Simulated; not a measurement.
# Ru2Li5Na, r2SCAN: a self-consistent calculation at fixed positions

Program: an electronic-structure code (development build), plane waves with its own PAW datasets. The cell is a known structure type with other elements put in, at an estimated volume. It was generated, and needn't be a real material.

## Input

Lengths are in Å, energies in eV and positions fractional. Keys for the starting density, mixing and convergence are left out.

```yaml
crystal:
  lattice:
    - [4.11974756, 0.0, 0.0]
    - [0.0, 4.11974756, 0.0]
    - [0.0, 0.0, 5.71881212]
  atoms:
    - { symbol: Ru, position: [0.5, 0.5, 0.0] }
    - { symbol: Li, position: [0.5, 0.0, 0.25] }
    - { symbol: Li, position: [0.0, 0.5, 0.25] }
    - { symbol: Li, position: [0.5, 0.0, 0.75] }
    - { symbol: Li, position: [0.0, 0.5, 0.75] }
    - { symbol: Ru, position: [0.0, 0.0, 0.5] }
    - { symbol: Li, position: [0.0, 0.0, 0.0] }
    - { symbol: Na, position: [0.5, 0.5, 0.5] }
kpoints:
  mp_grid: { grid: [5, 5, 3], shift: [0.5, 0.5, 0.0] }
magnetization:
  spin_polarized: false
scf:
  occupations: { method: fermi_dirac }
  lower_state_search: "off"
hamiltonian:
  pseudopotentials: { kind: paw }
  xc: r2scan
basis:
  ecutwfc: 500
```

## Result

- Free energy: -14290.2479 eV per cell, -1786.2810 eV per atom (its zero depends on the PAW datasets)
- Energy extrapolated to zero smearing: -14290.1166 eV per cell
- Valence electrons: 56
- k-points at the start of the run: 12
- Spin: not polarised

Electrons near each atom are the smooth valence density's integral over a sphere (radii in Å: Ru 1.40, Li 1.40, Na 1.40). The spheres may overlap, only waves up to 11 Å⁻¹ are summed, and the values aren't ionic charges.

| Atom | Electrons |
|---|---|
| Ru 1 | 15.09 |
| Li 2 | 3.29 |
| Li 3 | 3.29 |
| Li 4 | 3.29 |
| Li 5 | 3.29 |
| Ru 6 | 15.14 |
| Li 7 | 2.97 |
| Na 8 | 8.73 |

Long-wave Fourier components of the smooth valence density, as its integral over the cell times exp(-iG·r), in electrons:

| h k l | d, Å | Re | Im |
|---|---|---|---|
| 0 0 1 | 5.719 | -5.53 | 0.00 |
| 0 1 0 | 4.120 | -5.20 | 0.00 |
| 1 0 0 | 4.120 | -5.20 | 0.00 |
| 0 1 1 | 3.343 | -12.3 | 0.00 |
| 0 1 -1 | 3.343 | -12.3 | 0.00 |
| 1 0 1 | 3.343 | -12.3 | 0.00 |
| 1 0 -1 | 3.343 | -12.3 | 0.00 |
| 1 1 0 | 2.913 | 19.9 | 0.00 |
| 1 -1 0 | 2.913 | 19.9 | 0.00 |
| 0 0 2 | 2.859 | 19.5 | 0.00 |
| 1 1 1 | 2.596 | -4.50 | 0.00 |
| 1 1 -1 | 2.596 | -4.50 | 0.00 |
| 1 -1 1 | 2.596 | -4.50 | 0.00 |
| 1 -1 -1 | 2.596 | -4.50 | 0.00 |

This state isn't known to be the ground state.
